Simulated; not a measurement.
# Mo4Zr2, PBE: a self-consistent calculation at fixed positions

Program: an electronic-structure code (development build), plane waves with its own PAW datasets. The cell is a known structure type with other elements put in, at an estimated volume. It was generated, and needn't be a real material.

## Input

Lengths are in Å, energies in eV and positions fractional. Keys for the starting density, mixing and convergence are left out.

```yaml
crystal:
  lattice:
    - [0.0, 3.71570919, 3.71570919]
    - [3.71570919, 0.0, 3.71570919]
    - [3.71570919, 3.71570919, 0.0]
  atoms:
    - { symbol: Mo, position: [0.625, 0.625, 0.625], spin: 2, spin_axis: [0.56219, -0.18248, -0.80663] }
    - { symbol: Mo, position: [0.125, 0.625, 0.625], spin: 2, spin_axis: [0.82583, 0.13011, 0.54871] }
    - { symbol: Mo, position: [0.625, 0.625, 0.125], spin: 2, spin_axis: [-0.35661, 0.12552, 0.92578] }
    - { symbol: Mo, position: [0.625, 0.125, 0.625], spin: 2, spin_axis: [-0.04659, -0.73584, 0.67555] }
    - { symbol: Zr, position: [0.0, 0.0, 0.0] }
    - { symbol: Zr, position: [0.25, 0.25, 0.25] }
kpoints:
  mp_grid: { grid: [4, 4, 4], shift: [0.0, 0.0, 0.0] }
magnetization:
  noncollinear: true
  spin_orbit: false
scf:
  occupations: { method: fermi_dirac }
hamiltonian:
  pseudopotentials: { kind: paw }
  xc: pbe
basis:
  ecutwfc: 420
```

## Result

- Free energy: -28192.3599 eV per cell, -4698.7267 eV per atom (its zero depends on the PAW datasets)
- Energy extrapolated to zero smearing: -28192.3229 eV per cell
- Valence electrons: 80
- k-points at the start of the run: 36
- Spin: spinor wavefunctions, with every site's spin moment under 0.01 μB

Electrons near each atom are the smooth valence density's integral over a sphere (radii in Å: Mo 1.40, Zr 1.40). The spheres may overlap, only waves up to 11 Å⁻¹ are summed, and the values aren't ionic charges.

| Atom | Electrons |
|---|---|
| Mo 1 | 13.05 |
| Mo 2 | 13.05 |
| Mo 3 | 13.05 |
| Mo 4 | 13.05 |
| Zr 5 | 10.12 |
| Zr 6 | 10.12 |

Long-wave Fourier components of the smooth valence density, as its integral over the cell times exp(-iG·r), in electrons:

| h k l | d, Å | Re | Im |
|---|---|---|---|
| 0 1 0 | 4.290 | -6.31 | 6.31 |
| 1 0 0 | 4.290 | -6.31 | 6.31 |
| 1 1 1 | 4.290 | -6.31 | -6.31 |
| 0 0 1 | 4.290 | -6.31 | 6.31 |
| 0 1 -1 | 2.627 | 9.96 | 0.00 |
| 1 0 -1 | 2.627 | 9.96 | 0.00 |
| 1 1 2 | 2.627 | 9.96 | 0.00 |
| 1 2 1 | 2.627 | 9.96 | 0.00 |
| 1 -1 0 | 2.627 | 9.96 | 0.00 |
| 2 1 1 | 2.627 | 9.96 | 0.00 |
| 0 1 2 | 2.241 | 11.3 | 11.3 |
| 0 2 1 | 2.241 | 11.3 | 11.3 |
| 1 0 2 | 2.241 | 11.3 | 11.3 |
| 1 2 0 | 2.241 | 11.3 | 11.3 |

This state isn't known to be the ground state.
